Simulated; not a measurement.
# La6I6Ru2, a composed functional: a self-consistent calculation at fixed positions

Program: an electronic-structure code (development build), plane waves with its own PAW datasets. The cell is strained, with displaced atoms. It was generated, and needn't be a real material.

## Input

Lengths are in Å, energies in eV and positions fractional. Keys for the starting density, mixing and convergence are left out.

```yaml
crystal:
  lattice:
    - [9.58813846, 0.19026636, 0.04173636]
    - [0.08852283, 4.49156349, 0.04828488]
    - [-0.70928704, 0.12337623, 12.80203757]
  atoms:
    - { symbol: La, position: [0.08832395, 0.26040584, 0.89238561] }
    - { symbol: La, position: [0.8934252, 0.75582988, 0.10806084] }
    - { symbol: La, position: [0.11530371, 0.23555222, 0.33489519] }
    - { symbol: La, position: [0.88585581, 0.74573679, 0.66902752] }
    - { symbol: La, position: [0.3094354, 0.73935522, 0.12989776] }
    - { symbol: La, position: [0.67936463, 0.25739393, 0.87420451] }
    - { symbol: I, position: [0.39305698, 0.75086938, 0.86936728] }
    - { symbol: I, position: [0.61328515, 0.24898489, 0.14180213] }
    - { symbol: I, position: [0.38710249, 0.77656944, 0.38730877] }
    - { symbol: I, position: [0.62731089, 0.24751104, 0.62000478] }
    - { symbol: I, position: [0.1417128, 0.23549208, 0.62400998] }
    - { symbol: I, position: [0.87096054, 0.75061916, 0.3842906] }
    - { symbol: Ru, position: [0.10581704, 0.25459331, 0.12839921] }
    - { symbol: Ru, position: [0.87592818, 0.71764617, 0.87121348] }
kpoints:
  mp_grid: { grid: [2, 4, 2], shift: [0.0, 0.5, 0.0] }
magnetization:
  spin_polarized: false
scf:
  occupations: { method: fermi_dirac, width: 0.0294 }
  lower_state_search: "off"
hamiltonian:
  pseudopotentials: { kind: paw }
  xc: { exchange: { rpw86: 0.49, b88: 0.51 }, correlation: pbe }
basis:
  ecutwfc: 420
```

## Result

- Free energy: -94873.7169 eV per cell, -6776.6941 eV per atom (its zero depends on the PAW datasets)
- Energy extrapolated to zero smearing: -94873.7165 eV per cell
- Valence electrons: 200
- k-points at the start of the run: 8
- Spin: not polarised

Electrons near each atom are the smooth valence density's integral over a sphere (radii in Å: La 1.40, I 1.40, Ru 1.40). The spheres may overlap, only waves up to 11 Å⁻¹ are summed, and the values aren't ionic charges.

| Atom | Electrons |
|---|---|
| La 1 | 8.21 |
| La 2 | 8.20 |
| La 3 | 8.27 |
| La 4 | 8.29 |
| La 5 | 8.18 |
| La 6 | 8.21 |
| I 7 | 15.11 |
| I 8 | 15.11 |
| I 9 | 15.10 |
| I 10 | 15.11 |
| I 11 | 15.11 |
| I 12 | 15.12 |
| Ru 13 | 15.23 |
| Ru 14 | 15.29 |

Long-wave Fourier components of the smooth valence density, as its integral over the cell times exp(-iG·r), in electrons:

| h k l | d, Å | Re | Im |
|---|---|---|---|
| 0 0 1 | 12.803 | 14.7 | 0.38 |
| 1 0 0 | 9.570 | 18.8 | 2.61 |
| 1 0 -1 | 7.862 | 15.2 | 1.62 |
| 1 0 1 | 7.482 | -11.7 | 0.77 |
| 0 0 2 | 6.401 | -5.86 | 0.26 |
| 1 0 -2 | 5.452 | -2.73 | 0.69 |
| 1 0 2 | 5.198 | -1.01 | -2.36 |
| 2 0 0 | 4.785 | 3.49 | 0.17 |
| 2 0 -1 | 4.560 | 2.37 | 2.79 |
| 0 1 0 | 4.488 | 0.35 | -0.37 |
| 2 0 1 | 4.408 | 3.67 | -3.11 |
| 0 0 3 | 4.268 | -11.5 | -0.18 |
| 0 1 1 | 4.264 | -2.14 | -3.30 |
| 0 1 -1 | 4.207 | -8.51 | 2.71 |

This state isn't known to be the ground state.
